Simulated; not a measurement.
# Ge2NDy3BaAlH, PBE: a self-consistent calculation at fixed positions

Program: an electronic-structure code (development build), plane waves with its own PAW datasets. The cell is a stack of two films. It was generated, and needn't be a real material.

## Input

Lengths are in Å, energies in eV and positions fractional. Keys for the starting density, mixing and convergence are left out.

```yaml
crystal:
  lattice:
    - [4.408307, -0.016776, -0.001353]
    - [0.018397, -4.821491, 0.020688]
    - [-0.002745, -0.038262, 8.902156]
  atoms:
    - { symbol: Ge, position: [0.815921, 0.912973, 0.116902] }
    - { symbol: "N", position: [0.295769, 0.424199, 0.381224] }
    - { symbol: Dy, position: [0.791847, 0.418167, 0.361716] }
    - { symbol: Dy, position: [0.293398, 0.406941, 0.127191] }
    - { symbol: Dy, position: [0.337639, 0.929696, 0.382375] }
    - { symbol: Ba, position: [0.543982, 0.986907, 0.881783] }
    - { symbol: Al, position: [0.036341, 0.510994, 0.752094] }
    - { symbol: Ge, position: [0.520691, 0.433211, 0.592847] }
    - { symbol: H, position: [0.05865, 0.789537, 0.737698] }
kpoints:
  mp_grid: { grid: [4, 4, 2], shift: [0.5, 0.5, 0.0] }
magnetization:
  spin_polarized: false
scf:
  occupations: { method: fermi_dirac }
  lower_state_search: "off"
hamiltonian:
  pseudopotentials: { kind: paw }
  xc: pbe
basis:
  ecutwfc: 420
```

## Result

- Free energy: -47282.6529 eV per cell, -5253.6281 eV per atom (its zero depends on the PAW datasets)
- Energy extrapolated to zero smearing: -47281.6272 eV per cell
- Valence electrons: 107
- k-points at the start of the run: 16
- Spin: not polarised

Electrons near each atom are the smooth valence density's integral over a sphere (radii in Å: Ge 1.40, N 1.02, Dy 1.40, Ba 1.40, Al 1.40, H 0.66). The spheres may overlap, only waves up to 11 Å⁻¹ are summed, and the values aren't ionic charges.

| Atom | Electrons |
|---|---|
| Ge 1 | 13.17 |
| N 2 | 4.98 |
| Dy 3 | 18.43 |
| Dy 4 | 18.08 |
| Dy 5 | 18.03 |
| Ba 6 | 7.59 |
| Al 7 | 2.41 |
| Ge 8 | 13.25 |
| H 9 | 0.80 |

Long-wave Fourier components of the smooth valence density, as its integral over the cell times exp(-iG·r), in electrons:

| h k l | d, Å | Re | Im |
|---|---|---|---|
| 0 0 1 | 8.902 | -11.3 | -35.9 |
| 0 1 0 | 4.821 | -12.7 | -9.22 |
| 0 0 2 | 4.451 | 2.53 | 3.20 |
| 1 0 0 | 4.408 | -19.7 | -4.18 |
| 0 1 1 | 4.255 | 8.80 | 7.11 |
| 0 1 -1 | 4.224 | 15.7 | 1.11 |
| 1 0 -1 | 3.951 | 15.1 | 4.84 |
| 1 0 1 | 3.949 | 5.41 | -4.18 |
| 0 1 2 | 3.284 | -2.43 | 12.0 |
| 1 1 0 | 3.266 | 1.30 | 4.67 |
| 0 1 -2 | 3.256 | 4.78 | -12.2 |
| 1 -1 0 | 3.241 | 4.55 | -4.24 |
| 1 0 -2 | 3.133 | -4.98 | -1.40 |
| 1 0 2 | 3.131 | -7.43 | -0.26 |

This state isn't known to be the ground state.
